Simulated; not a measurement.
# Pt4Ge4, a composed functional: a self-consistent calculation at fixed positions

Program: an electronic-structure code (development build), plane waves with its own PAW datasets. The cell is a slab in vacuum. It was generated, and needn't be a real material.

## Input

Lengths are in Å, energies in eV and positions fractional. Keys for the starting density, mixing and convergence are left out.

```yaml
crystal:
  lattice:
    - [6.122315, 0.0, 0.0]
    - [0.001868, 5.758504, 0.0]
    - [0.0, 0.0, 19.50147572]
  atoms:
    - { symbol: Pt, position: [0.190892, 0.979708, 0.43827373] }
    - { symbol: Pt, position: [0.687847, 0.504, 0.56413555] }
    - { symbol: Pt, position: [0.317398, 0.546273, 0.43586445] }
    - { symbol: Pt, position: [0.821672, 0.005497, 0.54374931] }
    - { symbol: Ge, position: [0.570196, 0.239725, 0.46693184] }
    - { symbol: Ge, position: [0.091713, 0.367979, 0.56165704] }
    - { symbol: Ge, position: [0.904914, 0.666728, 0.44399849] }
    - { symbol: Ge, position: [0.447422, 0.766965, 0.54913105] }
kpoints:
  mp_grid: { grid: [3, 3, 1], shift: [0.0, 0.5, 0.0] }
magnetization:
  spin_polarized: false
scf:
  occupations: { method: gaussian, width: 0.0219 }
  lower_state_search: "off"
hamiltonian:
  pseudopotentials: { kind: paw }
  xc: { exchange: r2scan, correlation: pbe }
efield:
  axis: 3
  dipole_correction: true
  amplitude: -0.06
basis:
  ecutwfc: 500
```

## Result

- Free energy: -67342.5687 eV per cell, -8417.8211 eV per atom (its zero depends on the PAW datasets)
- Energy extrapolated to zero smearing: -67342.5675 eV per cell
- Valence electrons: 128
- k-points at the start of the run: 5
- Spin: not polarised

Electrons near each atom are the smooth valence density's integral over a sphere (radii in Å: Pt 1.40, Ge 1.40). The spheres may overlap, only waves up to 11 Å⁻¹ are summed, and the values aren't ionic charges.

| Atom | Electrons |
|---|---|
| Pt 1 | 16.83 |
| Pt 2 | 17.20 |
| Pt 3 | 16.96 |
| Pt 4 | 16.87 |
| Ge 5 | 12.88 |
| Ge 6 | 12.57 |
| Ge 7 | 12.70 |
| Ge 8 | 13.16 |

Long-wave Fourier components of the smooth valence density, as its integral over the cell times exp(-iG·r), in electrons:

| h k l | d, Å | Re | Im |
|---|---|---|---|
| 0 0 1 | 19.502 | -119 | -0.08 |
| 0 0 2 | 9.751 | 93.2 | -0.02 |
| 0 0 3 | 6.500 | -57.8 | 0.38 |
| 1 0 0 | 6.122 | -2.25 | 1.21 |
| 1 0 1 | 5.841 | -10.8 | -2.87 |
| 1 0 -1 | 5.841 | 15.8 | -0.89 |
| 0 1 0 | 5.758 | -11.8 | 7.88 |
| 0 1 1 | 5.523 | 13.4 | -9.59 |
| 0 1 -1 | 5.523 | 6.75 | -4.37 |
| 1 0 2 | 5.185 | 20.3 | 5.35 |
| 1 0 -2 | 5.185 | -26.7 | 1.97 |
| 0 1 2 | 4.958 | -11.0 | 8.84 |
| 0 1 -2 | 4.958 | 0.10 | 0.20 |
| 0 0 4 | 4.875 | 19.9 | -0.96 |

This state isn't known to be the ground state.
